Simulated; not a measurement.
# Ir2Si2I, a composed functional: a self-consistent calculation at fixed positions

Program: an electronic-structure code (development build), plane waves with its own PAW datasets. The cell is a known structure type with other elements put in, at an estimated volume. It was generated, and needn't be a real material.

## Input

Lengths are in Å, energies in eV and positions fractional. Keys for the starting density, mixing and convergence are left out.

```yaml
crystal:
  lattice:
    - [0.0, 4.25829269, 0.0]
    - [4.25829269, 0.0, 0.0]
    - [2.12914585, 2.12914585, -6.17208865]
  atoms:
    - { symbol: Ir, position: [0.75, 0.25, 0.5], spin: 1.0 }
    - { symbol: Ir, position: [0.25, 0.75, 0.5], spin: 1.0 }
    - { symbol: Si, position: [0.375, 0.375, 0.25] }
    - { symbol: Si, position: [0.625, 0.625, 0.75] }
    - { symbol: I, position: [0.0, 0.0, 0.0] }
kpoints:
  mp_grid: { grid: [3, 3, 2], shift: [0, 0, 0] }
magnetization:
  spin_polarized: true
scf:
  occupations: { method: fermi_dirac }
hamiltonian:
  pseudopotentials: { kind: paw }
  xc: { exchange: pbe, correlation: pbe, exx: { coeff: 0.109 } }
basis:
  ecutwfc: 420
```

## Result

The hybrid ran on the mesh above. Its free energy and density were then corrected to a 5×5×3 mesh, by adding the change that a PBE run showed between the two meshes.

- Free energy: -32654.2372 eV per cell, -6530.8474 eV per atom (its zero depends on the PAW datasets)
- Valence electrons: 59
- k-points at the start of the run: 8
- Spin: collinear
- Total spin moment of the cell: about -0.1 μB

Electrons near each atom are the smooth valence density's integral over a sphere (radii in Å: Ir 1.40, Si 1.40, I 1.40). The spheres may overlap, only waves up to 11 Å⁻¹ are summed, and the values aren't ionic charges. The spin moments are the program's own, from other spheres that don't overlap.

| Atom | Electrons | Spin moment, μB |
|---|---|---|
| Ir 1 | 15.76 | -0.05 |
| Ir 2 | 15.76 | -0.05 |
| Si 3 | 3.05 | 0.00 |
| Si 4 | 3.05 | 0.00 |
| I 5 | 14.96 | 0.00 |

Long-wave Fourier components of the smooth valence density, as its integral over the cell times exp(-iG·r), in electrons:

| h k l | d, Å | Re | Im |
|---|---|---|---|
| 0 0 1 | 6.172 | -14.9 | 0.00 |
| 0 1 0 | 4.026 | 9.79 | 0.00 |
| 1 0 0 | 4.026 | 9.79 | 0.00 |
| 0 1 1 | 4.026 | 9.78 | 0.00 |
| 1 0 1 | 4.026 | 9.78 | 0.00 |
| 0 0 2 | 3.086 | 28.7 | 0.00 |
| 1 1 1 | 3.011 | -7.89 | 0.00 |
| 1 -1 0 | 3.011 | -7.87 | 0.00 |
| 0 1 -1 | 2.959 | 11.3 | 0.00 |
| 1 0 -1 | 2.959 | 11.3 | 0.00 |
| 0 1 2 | 2.959 | 11.3 | 0.00 |
| 1 0 2 | 2.959 | 11.3 | 0.00 |
| 1 1 0 | 2.706 | 26.9 | 0.00 |
| 1 1 2 | 2.706 | 26.9 | 0.00 |

This state isn't known to be the ground state.
